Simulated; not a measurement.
# Ru2Tl2Gd2, PBE: a self-consistent calculation at fixed positions

Program: an electronic-structure code (development build), plane waves with its own PAW datasets. The cell is a known structure type with other elements put in, at an estimated volume. It was generated, and needn't be a real material.

## Input

Lengths are in Å, energies in eV and positions fractional. Keys for the starting density, mixing and convergence are left out.

```yaml
crystal:
  lattice:
    - [4.520505, 0.0, 0.0]
    - [0.0, 4.520505, 0.0]
    - [0.0, 0.0, 7.134447]
  atoms:
    - { symbol: Ru, position: [0.75, 0.25, 0.0] }
    - { symbol: Ru, position: [0.25, 0.75, 0.0] }
    - { symbol: Tl, position: [0.25, 0.25, 0.175] }
    - { symbol: Tl, position: [0.75, 0.75, 0.825] }
    - { symbol: Gd, position: [0.25, 0.25, 0.679] }
    - { symbol: Gd, position: [0.75, 0.75, 0.321] }
kpoints:
  mp_grid: { grid: [4, 4, 3], shift: [0.0, 0.0, 0.0] }
magnetization:
  spin_polarized: false
scf:
  occupations: { method: fermi_dirac }
  lower_state_search: "off"
hamiltonian:
  pseudopotentials: { kind: paw }
  xc: pbe
basis:
  ecutwfc: 420
```

## Result

- Free energy: -53295.0191 eV per cell, -8882.5032 eV per atom (its zero depends on the PAW datasets)
- Energy extrapolated to zero smearing: -53294.1076 eV per cell
- Valence electrons: 94
- k-points at the start of the run: 12
- Spin: not polarised

Electrons near each atom are the smooth valence density's integral over a sphere (radii in Å: Ru 1.40, Tl 1.40, Gd 1.40). The spheres may overlap, only waves up to 11 Å⁻¹ are summed, and the values aren't ionic charges.

| Atom | Electrons |
|---|---|
| Ru 1 | 15.26 |
| Ru 2 | 15.26 |
| Tl 3 | 11.72 |
| Tl 4 | 11.72 |
| Gd 5 | 15.79 |
| Gd 6 | 15.79 |

Long-wave Fourier components of the smooth valence density, as its integral over the cell times exp(-iG·r), in electrons:

| h k l | d, Å | Re | Im |
|---|---|---|---|
| 0 0 1 | 7.134 | 25.9 | 0.00 |
| 0 1 1 | 3.818 | 7.23 | 0.00 |
| 0 1 -1 | 3.818 | -7.23 | 0.00 |
| 1 0 1 | 3.818 | 7.23 | 0.00 |
| 1 0 -1 | 3.818 | -7.23 | 0.00 |
| 0 0 2 | 3.567 | -2.65 | 0.00 |
| 1 1 0 | 3.196 | -16.4 | 0.00 |
| 1 -1 0 | 3.196 | 16.4 | 0.00 |
| 1 1 1 | 2.917 | 21.7 | 0.00 |
| 1 1 -1 | 2.917 | 21.7 | 0.00 |
| 1 -1 1 | 2.917 | -21.7 | 0.00 |
| 1 -1 -1 | 2.917 | -21.7 | 0.00 |
| 0 1 2 | 2.800 | -25.6 | 0.00 |
| 0 1 -2 | 2.800 | 25.6 | 0.00 |

This state isn't known to be the ground state.
